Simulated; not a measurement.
# O8Cr2Ru2, a composed functional: a self-consistent calculation at fixed positions

Program: an electronic-structure code (development build), plane waves with its own PAW datasets. The cell is a known structure type with other elements put in, at an estimated volume. It was generated, and needn't be a real material.

## Input

Lengths are in Å, energies in eV and positions fractional. Keys for the starting density, mixing and convergence are left out.

```yaml
crystal:
  lattice:
    - [4.710755, 2.870858, 0.0]
    - [4.710755, -2.870858, 0.0]
    - [0.161414, 0.0, -4.645417]
  atoms:
    - { symbol: O, position: [0.1249, 0.1249, 0.218] }
    - { symbol: O, position: [0.8751, 0.8751, 0.782] }
    - { symbol: Cr, position: [0.253, 0.253, 0.495] }
    - { symbol: Cr, position: [0.747, 0.747, 0.505] }
    - { symbol: O, position: [0.3786, 0.918, 0.7067] }
    - { symbol: O, position: [0.082, 0.6214, 0.2933] }
    - { symbol: O, position: [0.6214, 0.082, 0.2933] }
    - { symbol: O, position: [0.918, 0.3786, 0.7067] }
    - { symbol: O, position: [0.4104, 0.4104, 0.755] }
    - { symbol: O, position: [0.5896, 0.5896, 0.245] }
    - { symbol: Ru, position: [0.7737, 0.2263, 0.0] }
    - { symbol: Ru, position: [0.2263, 0.7737, 0.0] }
kpoints:
  mp_grid: { grid: [4, 4, 4], shift: [0.0, 0.0, 0.0] }
magnetization:
  spin_polarized: false
scf:
  occupations: { method: tetrahedron }
  lower_state_search: "off"
hamiltonian:
  pseudopotentials: { kind: paw }
  xc: { exchange: { slater: 0.24, pbe: 0.76 }, correlation: pbesol }
basis:
  ecutwfc: 420
```

## Result

- Free energy: -22925.2860 eV per cell, -1910.4405 eV per atom (its zero depends on the PAW datasets)
- Valence electrons: 108
- k-points at the start of the run: 24
- Spin: not polarised

Electrons near each atom are the smooth valence density's integral over a sphere (radii in Å: O 0.95, Cr 1.40, Ru 1.40). The spheres may overlap, only waves up to 11 Å⁻¹ are summed, and the values aren't ionic charges.

| Atom | Electrons |
|---|---|
| O 1 | 5.67 |
| O 2 | 5.67 |
| Cr 3 | 14.59 |
| Cr 4 | 14.59 |
| O 5 | 5.69 |
| O 6 | 5.69 |
| O 7 | 5.69 |
| O 8 | 5.69 |
| O 9 | 5.58 |
| O 10 | 5.58 |
| Ru 11 | 15.58 |
| Ru 12 | 15.58 |

Long-wave Fourier components of the smooth valence density, as its integral over the cell times exp(-iG·r), in electrons:

| h k l | d, Å | Re | Im |
|---|---|---|---|
| 0 1 0 | 4.902 | 3.44 | 0.00 |
| 1 0 0 | 4.902 | 3.44 | 0.00 |
| 1 1 0 | 4.708 | 0.71 | 0.00 |
| 0 0 1 | 4.645 | -1.05 | 0.00 |
| 0 1 1 | 3.403 | 3.95 | 0.00 |
| 1 0 1 | 3.403 | 3.95 | 0.00 |
| 1 1 1 | 3.366 | 41.6 | 0.00 |
| 0 1 -1 | 3.342 | 4.43 | 0.00 |
| 1 0 -1 | 3.342 | 4.43 | 0.00 |
| 1 1 -1 | 3.251 | 41.1 | 0.00 |
| 1 -1 0 | 2.871 | 1.09 | 0.00 |
| 1 2 0 | 2.754 | -3.22 | 0.00 |
| 2 1 0 | 2.754 | -3.22 | 0.00 |
| 0 2 0 | 2.451 | -23.1 | 0.00 |

This state isn't known to be the ground state.
